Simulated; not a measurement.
# CBrI2, BLYP: a self-consistent calculation at fixed positions

Program: an electronic-structure code (development build), plane waves with its own PAW datasets. The system is an isolated atom, molecule or cluster in a periodic box.

## Input

Lengths are in Å, energies in eV and positions fractional. Keys for the starting density, mixing and convergence are left out.

```yaml
crystal:
  lattice:
    - [11.583338, 0.0, 0.0]
    - [0.0, 11.583338, 0.0]
    - [0.0, 0.0, 11.583338]
  atoms:
    - { symbol: C, position: [0.5, 0.5, 0.5] }
    - { symbol: Br, position: [0.642020243, 0.5, 0.558344303] }
    - { symbol: I, position: [0.420906325, 0.636994264, 0.564986023] }
    - { symbol: I, position: [0.420906325, 0.363005736, 0.564986023] }
kpoints:
  mp_grid: { grid: [1, 1, 1], shift: [0.0, 0.0, 0.0] }
magnetization:
  spin_polarized: false
scf:
  occupations: { method: cold, width: 0.0358 }
  lower_state_search: "off"
hamiltonian:
  pseudopotentials: { kind: paw }
  xc: blyp
basis:
  ecutwfc: 420
```

## Result

- Free energy: -18103.4820 eV per cell, -4525.8705 eV per atom (its zero depends on the PAW datasets)
- Energy extrapolated to zero smearing: -18103.4781 eV per cell
- Valence electrons: 45
- k-points at the start of the run: 1
- Spin: not polarised

Electrons near each atom are the smooth valence density's integral over a sphere (radii in Å: C 1.06, Br 1.40, I 1.40). The spheres may overlap, only waves up to 11 Å⁻¹ are summed, and the values aren't ionic charges.

| Atom | Electrons |
|---|---|
| C 1 | 4.08 |
| Br 2 | 6.39 |
| I 3 | 15.25 |
| I 4 | 15.25 |

Long-wave Fourier components of the smooth valence density, as its integral over the cell times exp(-iG·r), in electrons:

| h k l | d, Å | Re | Im |
|---|---|---|---|
| 0 0 1 | 11.583 | -39.9 | 15.2 |
| 0 1 0 | 11.583 | -31.7 | 0.00 |
| 1 0 0 | 11.583 | -36.6 | -10.4 |
| 0 1 1 | 8.191 | 28.1 | -10.3 |
| 0 1 -1 | 8.191 | 28.1 | 10.3 |
| 1 0 1 | 8.191 | 36.7 | -3.09 |
| 1 0 -1 | 8.191 | 28.4 | 21.4 |
| 1 1 0 | 8.191 | 25.5 | 4.97 |
| 1 -1 0 | 8.191 | 25.5 | 4.97 |
| 1 1 1 | 6.688 | -24.8 | 3.75 |
| 1 1 -1 | 6.688 | -20.6 | -12.5 |
| 1 -1 1 | 6.688 | -24.8 | 3.75 |
| 1 -1 -1 | 6.688 | -20.6 | -12.5 |
| 0 0 2 | 5.792 | 27.3 | -24.6 |

This state isn't known to be the ground state.
